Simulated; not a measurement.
# Ca2Ir2O6, PBE: a self-consistent calculation at fixed positions

Program: an electronic-structure code (development build), plane waves with its own PAW datasets. The cell is strained, with displaced atoms. It was generated, and needn't be a real material.

## Input

Lengths are in Å, energies in eV and positions fractional. Keys for the starting density, mixing and convergence are left out.

```yaml
crystal:
  lattice:
    - [3.142061, -0.046745, -0.019729]
    - [1.644669, -4.935709, -0.081757]
    - [0.045913, -0.106205, -7.267928]
  atoms:
    - { symbol: Ca, position: [0.174389, 0.483085, 0.788779] }
    - { symbol: Ca, position: [0.769208, 0.553712, 0.247397] }
    - { symbol: Ir, position: [0.032535, 0.005736, 0.988363] }
    - { symbol: Ir, position: [0.940289, 0.986303, 0.504215] }
    - { symbol: O, position: [0.949628, 0.157922, 0.755203] }
    - { symbol: O, position: [0.082736, 0.830979, 0.264328] }
    - { symbol: O, position: [0.633486, 0.741145, 0.954784] }
    - { symbol: O, position: [0.358706, 0.22887, 0.46308] }
    - { symbol: O, position: [0.350874, 0.257467, 0.054404] }
    - { symbol: O, position: [0.701423, 0.768337, 0.525227] }
kpoints:
  mp_grid: { grid: [6, 4, 3], shift: [0.0, 0.5, 0.5] }
magnetization:
  spin_polarized: false
scf:
  occupations: { method: fermi_dirac }
  lower_state_search: "off"
hamiltonian:
  pseudopotentials: { kind: paw }
  xc: pbe
basis:
  ecutwfc: 420
```

## Result

- Free energy: -30905.0635 eV per cell, -3090.5064 eV per atom (its zero depends on the PAW datasets)
- Energy extrapolated to zero smearing: -30904.9616 eV per cell
- Valence electrons: 90
- k-points at the start of the run: 36
- Spin: not polarised

Electrons near each atom are the smooth valence density's integral over a sphere (radii in Å: Ca 1.40, Ir 1.40, O 0.95). The spheres may overlap, only waves up to 11 Å⁻¹ are summed, and the values aren't ionic charges.

| Atom | Electrons |
|---|---|
| Ca 1 | 8.93 |
| Ca 2 | 8.97 |
| Ir 3 | 16.62 |
| Ir 4 | 17.71 |
| O 5 | 5.86 |
| O 6 | 5.83 |
| O 7 | 5.76 |
| O 8 | 5.76 |
| O 9 | 5.72 |
| O 10 | 6.19 |

Long-wave Fourier components of the smooth valence density, as its integral over the cell times exp(-iG·r), in electrons:

| h k l | d, Å | Re | Im |
|---|---|---|---|
| 0 0 1 | 7.265 | 1.66 | 0.49 |
| 0 1 0 | 4.909 | 18.4 | 2.55 |
| 0 1 1 | 4.123 | 3.10 | -0.79 |
| 0 1 -1 | 4.014 | -10.3 | -3.41 |
| 0 0 2 | 3.633 | 17.7 | 5.37 |
| 1 1 0 | 3.018 | 5.16 | 2.37 |
| 1 0 0 | 2.966 | 20.2 | 1.75 |
| 0 1 2 | 2.961 | 23.5 | -1.36 |
| 0 1 -2 | 2.881 | 26.6 | 0.47 |
| 1 1 1 | 2.807 | -0.43 | -6.78 |
| 1 1 -1 | 2.767 | 3.14 | -7.71 |
| 1 0 1 | 2.748 | 2.65 | -3.41 |
| 1 0 -1 | 2.744 | -3.36 | -10.2 |
| 0 2 0 | 2.455 | 5.03 | -1.58 |

This state isn't known to be the ground state.
